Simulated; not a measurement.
# I6B2, PBE: a self-consistent calculation at fixed positions

Program: an electronic-structure code (development build), plane waves with its own PAW datasets. The cell is a known structure type with other elements put in, then strained and with its atoms displaced. It was generated, and needn't be a real material.

## Input

Lengths are in Å, energies in eV and positions fractional. Keys for the starting density, mixing and convergence are left out.

```yaml
crystal:
  lattice:
    - [6.91736, 0.036036, 0.043787]
    - [-3.427472, 6.012257, -0.030254]
    - [0.046918, -0.010344, 7.385939]
  atoms:
    - { symbol: I, position: [0.311317, 0.996459, 0.247029] }
    - { symbol: I, position: [0.288302, 0.277503, 0.765036] }
    - { symbol: I, position: [0.011776, 0.362807, 0.261655] }
    - { symbol: I, position: [0.629579, 0.989487, 0.77045] }
    - { symbol: I, position: [0.690866, 0.713858, 0.288004] }
    - { symbol: I, position: [0.979692, 0.637256, 0.76645] }
    - { symbol: B, position: [0.277775, 0.591788, 0.243623] }
    - { symbol: B, position: [0.692734, 0.333866, 0.72097] }
kpoints:
  mp_grid: { grid: [3, 3, 3], shift: [0.0, 0.0, 0.5] }
magnetization:
  spin_polarized: false
scf:
  occupations: { method: fermi_dirac }
  lower_state_search: "off"
hamiltonian:
  pseudopotentials: { kind: paw }
  xc: pbe
basis:
  ecutwfc: 420
```

## Result

- Free energy: -45385.1752 eV per cell, -5673.1469 eV per atom (its zero depends on the PAW datasets)
- Energy extrapolated to zero smearing: -45385.1746 eV per cell
- Valence electrons: 108
- k-points at the start of the run: 14
- Spin: not polarised

Electrons near each atom are the smooth valence density's integral over a sphere (radii in Å: I 1.40, B 1.15). The spheres may overlap, only waves up to 11 Å⁻¹ are summed, and the values aren't ionic charges.

| Atom | Electrons |
|---|---|
| I 1 | 15.00 |
| I 2 | 15.00 |
| I 3 | 15.43 |
| I 4 | 15.06 |
| I 5 | 14.98 |
| I 6 | 15.12 |
| B 7 | 2.90 |
| B 8 | 2.46 |

Long-wave Fourier components of the smooth valence density, as its integral over the cell times exp(-iG·r), in electrons:

| h k l | d, Å | Re | Im |
|---|---|---|---|
| 0 0 1 | 7.386 | 0.17 | 0.17 |
| 0 1 0 | 6.030 | 1.38 | 0.46 |
| 1 0 0 | 6.027 | 3.27 | -2.98 |
| 1 -1 0 | 5.973 | -4.91 | -1.29 |
| 1 0 1 | 4.692 | -3.41 | -6.15 |
| 0 1 -1 | 4.678 | -5.75 | -3.26 |
| 1 -1 1 | 4.673 | 2.33 | -3.62 |
| 0 1 1 | 4.664 | 10.3 | -1.01 |
| 1 0 -1 | 4.648 | 3.59 | -0.40 |
| 1 -1 -1 | 4.616 | -8.39 | 1.41 |
| 0 0 2 | 3.693 | -71.4 | 13.5 |
| 1 1 0 | 3.491 | -46.1 | -4.19 |
| 1 -2 0 | 3.460 | -16.4 | -2.35 |
| 2 -1 0 | 3.458 | -26.3 | -4.72 |

This state isn't known to be the ground state.
